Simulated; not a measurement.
# S8Lu4Cd2, PBE: a self-consistent calculation at fixed positions

Program: an electronic-structure code (development build), plane waves with its own PAW datasets. The cell matches entry 1537166 of the Crystallography Open Database, at 1.014 times its volume per atom.

## Input

Lengths are in Å, energies in eV and positions fractional. Keys for the starting density, mixing and convergence are left out.

```yaml
crystal:
  lattice:
    - [0.0, 5.497596, 5.497596]
    - [5.497596, 0.0, 5.497596]
    - [5.497596, 5.497596, 0.0]
  atoms:
    - { symbol: S, position: [0.378, 0.378, 0.378] }
    - { symbol: S, position: [0.384, 0.872, 0.872] }
    - { symbol: S, position: [0.378, 0.378, 0.866] }
    - { symbol: S, position: [0.872, 0.384, 0.872] }
    - { symbol: S, position: [0.866, 0.378, 0.378] }
    - { symbol: S, position: [0.872, 0.872, 0.872] }
    - { symbol: S, position: [0.378, 0.866, 0.378] }
    - { symbol: S, position: [0.872, 0.872, 0.384] }
    - { symbol: Lu, position: [0.625, 0.625, 0.625] }
    - { symbol: Lu, position: [0.125, 0.625, 0.625] }
    - { symbol: Lu, position: [0.625, 0.625, 0.125] }
    - { symbol: Lu, position: [0.625, 0.125, 0.625] }
    - { symbol: Cd, position: [0.0, 0.0, 0.0] }
    - { symbol: Cd, position: [0.25, 0.25, 0.25] }
kpoints:
  mp_grid: { grid: [3, 3, 3], shift: [0.0, 0.0, 0.0] }
magnetization:
  spin_polarized: false
scf:
  occupations: { method: fermi_dirac, width: 0.0235 }
  lower_state_search: "off"
hamiltonian:
  pseudopotentials: { kind: paw }
  xc: pbe
basis:
  ecutwfc: 420
```

## Result

- Free energy: -82677.6096 eV per cell, -5905.5435 eV per atom (its zero depends on the PAW datasets)
- Energy extrapolated to zero smearing: -82677.6096 eV per cell
- Valence electrons: 188
- k-points at the start of the run: 4
- Spin: not polarised

Electrons near each atom are the smooth valence density's integral over a sphere (radii in Å: S 1.32, Lu 1.40, Cd 1.40). The spheres may overlap, only waves up to 11 Å⁻¹ are summed, and the values aren't ionic charges.

| Atom | Electrons |
|---|---|
| S 1 | 5.45 |
| S 2 | 5.45 |
| S 3 | 5.45 |
| S 4 | 5.45 |
| S 5 | 5.45 |
| S 6 | 5.45 |
| S 7 | 5.45 |
| S 8 | 5.45 |
| Lu 9 | 22.82 |
| Lu 10 | 22.82 |
| Lu 11 | 22.82 |
| Lu 12 | 22.82 |
| Cd 13 | 18.88 |
| Cd 14 | 18.88 |

Long-wave Fourier components of the smooth valence density, as its integral over the cell times exp(-iG·r), in electrons:

| h k l | d, Å | Re | Im |
|---|---|---|---|
| 0 0 1 | 6.348 | -14.6 | 14.6 |
| 0 1 0 | 6.348 | -14.6 | 14.6 |
| 1 0 0 | 6.348 | -14.6 | 14.6 |
| 1 1 1 | 6.348 | -14.6 | -14.6 |
| 0 1 -1 | 3.887 | 30.8 | 0.00 |
| 1 0 -1 | 3.887 | 30.8 | 0.00 |
| 1 1 2 | 3.887 | 30.8 | 0.00 |
| 1 2 1 | 3.887 | 30.8 | 0.00 |
| 1 -1 0 | 3.887 | 30.8 | 0.00 |
| 2 1 1 | 3.887 | 30.8 | 0.00 |
| 0 1 2 | 3.315 | 39.7 | 39.7 |
| 0 2 1 | 3.315 | 39.7 | 39.7 |
| 1 0 2 | 3.315 | 39.7 | 39.7 |
| 1 1 -1 | 3.315 | 39.7 | -39.7 |

This state isn't known to be the ground state.
